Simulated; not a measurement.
# Mo2InO8Rb, r2SCAN with spin-orbit coupling: a self-consistent calculation at fixed positions

Program: an electronic-structure code (development build), plane waves with its own PAW datasets. The cell is strained, with displaced atoms. It was generated, and needn't be a real material.

## Input

Lengths are in Å, energies in eV and positions fractional. Keys for the starting density, mixing and convergence are left out.

```yaml
crystal:
  lattice:
    - [5.892092, 0.045342, -0.055648]
    - [-2.906779, 4.907547, -0.029433]
    - [-0.072925, -0.086642, 7.740347]
  atoms:
    - { symbol: Mo, position: [0.352241, 0.672344, 0.249082] }
    - { symbol: Mo, position: [0.673636, 0.335452, 0.758403] }
    - { symbol: In, position: [0.009634, 0.000131, 0.993707] }
    - { symbol: O, position: [0.347144, 0.696711, 0.49462] }
    - { symbol: O, position: [0.655574, 0.339695, 0.518215] }
    - { symbol: Rb, position: [0.993356, 0.979164, 0.507621] }
    - { symbol: O, position: [0.156939, 0.311034, 0.194854] }
    - { symbol: O, position: [0.683558, 0.845711, 0.185811] }
    - { symbol: O, position: [0.168014, 0.846372, 0.171145] }
    - { symbol: O, position: [0.314436, 0.149368, 0.843068] }
    - { symbol: O, position: [0.859382, 0.707446, 0.834178] }
    - { symbol: O, position: [0.830484, 0.154569, 0.849403] }
kpoints:
  mp_grid: { grid: [4, 4, 3], shift: [0.5, 0.5, 0.0] }
magnetization:
  noncollinear: true
  spin_orbit: true
scf:
  occupations: { method: fermi_dirac, width: 0.1019 }
hamiltonian:
  pseudopotentials: { kind: paw_fr }
  xc: r2scan
basis:
  ecutwfc: 500
```

## Result

- Free energy: -23349.9213 eV per cell, -1945.8268 eV per atom (its zero depends on the PAW datasets)
- Energy extrapolated to zero smearing: -23349.9213 eV per cell
- Valence electrons: 98
- k-points at the start of the run: 24
- Spin: spinor wavefunctions, with every site's spin moment under 0.01 μB

Electrons near each atom are the smooth valence density's integral over a sphere (radii in Å: Mo 1.40, In 1.40, O 0.95, Rb 1.40). The spheres may overlap, only waves up to 11 Å⁻¹ are summed, and the values aren't ionic charges.

| Atom | Electrons |
|---|---|
| Mo 1 | 13.58 |
| Mo 2 | 13.18 |
| In 3 | 12.09 |
| O 4 | 5.55 |
| O 5 | 5.55 |
| Rb 6 | 7.47 |
| O 7 | 5.73 |
| O 8 | 5.75 |
| O 9 | 5.70 |
| O 10 | 5.70 |
| O 11 | 5.77 |
| O 12 | 5.75 |

Long-wave Fourier components of the smooth valence density, as its integral over the cell times exp(-iG·r), in electrons:

| h k l | d, Å | Re | Im |
|---|---|---|---|
| 0 0 1 | 7.738 | 9.43 | -0.15 |
| 1 0 0 | 5.091 | 6.66 | 0.16 |
| 1 -1 0 | 5.023 | 8.14 | -1.25 |
| 0 1 0 | 4.929 | 10.5 | 2.00 |
| 1 0 -1 | 4.308 | 36.8 | -2.03 |
| 1 -1 -1 | 4.221 | -14.4 | -0.18 |
| 1 -1 1 | 4.205 | 36.4 | -1.70 |
| 0 1 -1 | 4.200 | -10.8 | -2.25 |
| 1 0 1 | 4.200 | -11.3 | 1.78 |
| 0 1 1 | 4.115 | 35.4 | -1.69 |
| 0 0 2 | 3.869 | -10.3 | 2.98 |
| 1 0 -2 | 3.122 | 17.1 | -1.18 |
| 0 1 -2 | 3.077 | 6.36 | -1.27 |
| 1 -1 -2 | 3.071 | 6.19 | -3.69 |

This state isn't known to be the ground state.
